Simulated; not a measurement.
# La4Sb4Au4, r2SCAN: a self-consistent calculation at fixed positions

Program: an electronic-structure code (development build), plane waves with its own PAW datasets. The cell is a known structure type with other elements put in, then strained and with its atoms displaced. It was generated, and needn't be a real material.

## Input

Lengths are in Å, energies in eV and positions fractional. Keys for the starting density, mixing and convergence are left out.

```yaml
crystal:
  lattice:
    - [2.422686, 4.266837, 0.046329]
    - [-4.585414, -0.150093, 0.000981]
    - [-0.003528, 0.194498, 17.499935]
  atoms:
    - { symbol: La, position: [0.009267, 0.993155, 0.001325] }
    - { symbol: La, position: [0.049519, 0.072036, 0.504762] }
    - { symbol: Sb, position: [0.647395, 0.312107, 0.108851] }
    - { symbol: Sb, position: [0.356555, 0.69022, 0.601204] }
    - { symbol: Sb, position: [0.714051, 0.348712, 0.390333] }
    - { symbol: Sb, position: [0.309434, 0.661364, 0.891877] }
    - { symbol: Au, position: [0.685373, 0.340099, 0.656383] }
    - { symbol: Au, position: [0.34825, 0.711219, 0.16219] }
    - { symbol: Au, position: [0.635175, 0.374289, 0.844303] }
    - { symbol: Au, position: [0.372217, 0.666964, 0.339217] }
    - { symbol: La, position: [0.025838, 0.02655, 0.248245] }
    - { symbol: La, position: [0.017143, 0.00303, 0.750559] }
kpoints:
  mp_grid: { grid: [4, 5, 1], shift: [0.0, 0.0, 0.0] }
magnetization:
  spin_polarized: false
scf:
  occupations: { method: fermi_dirac, width: 0.0329 }
  lower_state_search: "off"
hamiltonian:
  pseudopotentials: { kind: paw }
  xc: r2scan
basis:
  ecutwfc: 500
```

## Result

- Free energy: -103721.4013 eV per cell, -8643.4501 eV per atom (its zero depends on the PAW datasets)
- Energy extrapolated to zero smearing: -103721.4001 eV per cell
- Valence electrons: 180
- k-points at the start of the run: 11
- Spin: not polarised

Electrons near each atom are the smooth valence density's integral over a sphere (radii in Å: La 1.40, Sb 1.40, Au 1.40). The spheres may overlap, only waves up to 11 Å⁻¹ are summed, and the values aren't ionic charges.

| Atom | Electrons |
|---|---|
| La 1 | 8.13 |
| La 2 | 8.16 |
| Sb 3 | 13.27 |
| Sb 4 | 13.24 |
| Sb 5 | 13.17 |
| Sb 6 | 13.22 |
| Au 7 | 17.89 |
| Au 8 | 17.98 |
| Au 9 | 17.92 |
| Au 10 | 17.90 |
| La 11 | 8.17 |
| La 12 | 8.14 |

Long-wave Fourier components of the smooth valence density, as its integral over the cell times exp(-iG·r), in electrons:

| h k l | d, Å | Re | Im |
|---|---|---|---|
| 0 0 1 | 17.497 | -0.26 | -1.14 |
| 0 0 2 | 8.748 | -17.0 | -0.33 |
| 0 0 3 | 5.832 | -1.67 | 4.78 |
| 0 0 4 | 4.374 | -54.5 | -2.24 |
| 1 0 0 | 4.184 | -30.4 | -1.26 |
| 1 -1 0 | 4.129 | -24.0 | -1.17 |
| 1 0 1 | 4.090 | -17.2 | -0.71 |
| 1 0 -1 | 4.049 | 13.7 | -5.29 |
| 1 -1 1 | 4.027 | 23.1 | -1.62 |
| 1 -1 -1 | 4.010 | -19.3 | -11.0 |
| 0 1 0 | 3.913 | -26.1 | 1.11 |
| 0 1 1 | 3.828 | 17.7 | -2.37 |
| 0 1 -1 | 3.809 | -14.4 | 7.30 |
| 1 0 2 | 3.808 | 9.53 | 0.18 |

This state isn't known to be the ground state.
